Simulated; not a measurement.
# SrF6Cr, r2SCAN: a self-consistent calculation at fixed positions

Program: an electronic-structure code (development build), plane waves with its own PAW datasets. The cell is a known structure type with other elements put in, then strained and with its atoms displaced. It was generated, and needn't be a real material.

## Input

Lengths are in Å, energies in eV and positions fractional. Keys for the starting density, mixing and convergence are left out.

```yaml
crystal:
  lattice:
    - [3.714033, 2.162875, 2.456689]
    - [-3.631104, 2.164802, 2.327253]
    - [0.043134, -4.188337, 2.26807]
  atoms:
    - { symbol: Sr, position: [0.497893, 0.499981, 0.492696] }
    - { symbol: F, position: [0.257029, 0.895282, 0.255337] }
    - { symbol: F, position: [0.259564, 0.256194, 0.898634] }
    - { symbol: F, position: [0.894677, 0.262712, 0.259095] }
    - { symbol: F, position: [0.736287, 0.098879, 0.741283] }
    - { symbol: F, position: [0.115585, 0.736258, 0.735538] }
    - { symbol: F, position: [0.74224, 0.748239, 0.112679] }
    - { symbol: Cr, position: [0.998659, 0.991671, 0.99475] }
kpoints:
  mp_grid: { grid: [4, 4, 4], shift: [0.0, 0.0, 0.0] }
magnetization:
  spin_polarized: true
scf:
  occupations: { method: fermi_dirac }
hamiltonian:
  pseudopotentials: { kind: paw }
  xc: r2scan
basis:
  ecutwfc: 500
```

## Result

- Free energy: -11805.2340 eV per cell, -1475.6542 eV per atom (its zero depends on the PAW datasets)
- Energy extrapolated to zero smearing: -11805.2207 eV per cell
- Valence electrons: 66
- k-points at the start of the run: 36
- Spin: collinear
- Total spin moment of the cell: about 2.0 μB

Electrons near each atom are the smooth valence density's integral over a sphere (radii in Å: Sr 1.40, F 0.96, Cr 1.40). The spheres may overlap, only waves up to 11 Å⁻¹ are summed, and the values aren't ionic charges. The spin moments are the program's own, from other spheres that don't overlap.

| Atom | Electrons | Spin moment, μB |
|---|---|---|
| Sr 1 | 7.85 | 0.00 |
| F 2 | 6.75 | 0.00 |
| F 3 | 6.74 | 0.02 |
| F 4 | 6.74 | 0.00 |
| F 5 | 6.74 | 0.00 |
| F 6 | 6.75 | 0.00 |
| F 7 | 6.75 | 0.03 |
| Cr 8 | 15.20 | 1.60 |

Long-wave Fourier components of the smooth valence density, as its integral over the cell times exp(-iG·r), in electrons:

| h k l | d, Å | Re | Im |
|---|---|---|---|
| 1 0 0 | 4.840 | 12.9 | -0.33 |
| 0 1 0 | 4.695 | 13.4 | 0.75 |
| 0 0 1 | 4.627 | 13.1 | -0.33 |
| 1 -1 0 | 3.671 | 11.5 | 0.02 |
| 0 1 -1 | 3.669 | 12.4 | -0.46 |
| 1 0 -1 | 3.664 | 11.3 | -0.13 |
| 1 1 0 | 3.133 | 15.4 | 0.90 |
| 1 0 1 | 3.096 | 15.9 | -0.07 |
| 0 1 1 | 3.017 | 15.7 | 0.62 |
| 1 1 -1 | 2.938 | 13.7 | 0.14 |
| 1 -1 1 | 2.910 | 13.4 | -0.86 |
| 1 -1 -1 | 2.842 | 14.0 | 0.12 |
| 2 0 0 | 2.420 | -5.99 | -0.18 |
| 1 1 1 | 2.348 | -19.5 | 0.64 |

This state isn't known to be the ground state.
